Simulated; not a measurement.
# Ta2S8Ag2Rb4, LDA: a self-consistent calculation at fixed positions

Program: an electronic-structure code (development build), plane waves with its own PAW datasets. The cell is a slab in vacuum. It was generated, and needn't be a real material.

## Input

Lengths are in Å, energies in eV and positions fractional. Keys for the starting density, mixing and convergence are left out.

```yaml
crystal:
  lattice:
    - [7.401651, 0.0, 0.0]
    - [0.963597, -12.494943, 0.0]
    - [0.0, 0.0, 22.77023651]
  atoms:
    - { symbol: Ta, position: [0.055646, 0.179669, 0.525772] }
    - { symbol: Ta, position: [0.650772, 0.709868, 0.4677578] }
    - { symbol: S, position: [0.823273, 0.265645, 0.56628894] }
    - { symbol: S, position: [0.294301, 0.298165, 0.51905247] }
    - { symbol: S, position: [0.195584, 0.043857, 0.58983009] }
    - { symbol: S, position: [0.974091, 0.087521, 0.4385267] }
    - { symbol: S, position: [0.896876, 0.614041, 0.42575326] }
    - { symbol: S, position: [0.419259, 0.575295, 0.48363612] }
    - { symbol: S, position: [0.524336, 0.836232, 0.4102033] }
    - { symbol: S, position: [0.751196, 0.785013, 0.5562692] }
    - { symbol: Ag, position: [0.228059, 0.251714, 0.41016991] }
    - { symbol: Ag, position: [0.455123, 0.658047, 0.57682513] }
    - { symbol: Rb, position: [0.69651, 0.352007, 0.42518004] }
    - { symbol: Rb, position: [0.583392, 0.041644, 0.50878564] }
    - { symbol: Rb, position: [0.005302, 0.522147, 0.56815887] }
    - { symbol: Rb, position: [0.118315, 0.837975, 0.48920697] }
kpoints:
  mp_grid: { grid: [3, 2, 1], shift: [0.5, 0.0, 0.0] }
magnetization:
  spin_polarized: false
scf:
  occupations: { method: fermi_dirac }
hamiltonian:
  pseudopotentials: { kind: paw }
  xc: lda
basis:
  ecutwfc: 420
```

## Result

- Free energy: -53929.2581 eV per cell, -3370.5786 eV per atom (its zero depends on the PAW datasets)
- Energy extrapolated to zero smearing: -53929.2392 eV per cell
- Valence electrons: 148
- k-points at the start of the run: 4
- Spin: not polarised

Electrons near each atom are the smooth valence density's integral over a sphere (radii in Å: Ta 1.40, S 1.32, Ag 1.40, Rb 1.40). The spheres may overlap, only waves up to 11 Å⁻¹ are summed, and the values aren't ionic charges.

| Atom | Electrons |
|---|---|
| Ta 1 | 11.38 |
| Ta 2 | 11.37 |
| S 3 | 5.43 |
| S 4 | 5.22 |
| S 5 | 5.19 |
| S 6 | 5.23 |
| S 7 | 5.27 |
| S 8 | 5.23 |
| S 9 | 5.36 |
| S 10 | 5.27 |
| Ag 11 | 17.84 |
| Ag 12 | 17.96 |
| Rb 13 | 7.42 |
| Rb 14 | 7.43 |
| Rb 15 | 7.42 |
| Rb 16 | 7.44 |

Long-wave Fourier components of the smooth valence density, as the integral over the cell of the density times exp(-iG·r), in electrons:

| h k l | d, Å | Re | Im |
|---|---|---|---|
| 0 0 1 | 22.770 | -135 | -2.62 |
| 0 1 0 | 12.495 | -5.61 | -1.47 |
| 0 0 2 | 11.385 | 100 | 3.51 |
| 0 1 1 | 10.954 | -5.39 | -1.46 |
| 0 1 -1 | 10.954 | 14.5 | 2.41 |
| 0 1 2 | 8.416 | 14.7 | 5.48 |
| 0 1 -2 | 8.416 | -17.6 | -1.43 |
| 0 0 3 | 7.590 | -54.4 | -1.88 |
| 1 0 0 | 7.380 | -3.85 | -9.04 |
| 1 0 1 | 7.020 | 2.93 | 5.70 |
| 1 0 -1 | 7.020 | 3.62 | 8.66 |
| 1 1 0 | 6.580 | -11.6 | -35.9 |
| 0 1 3 | 6.487 | -19.4 | -8.98 |
| 0 1 -3 | 6.487 | 13.1 | -0.75 |

This state isn't known to be the ground state.
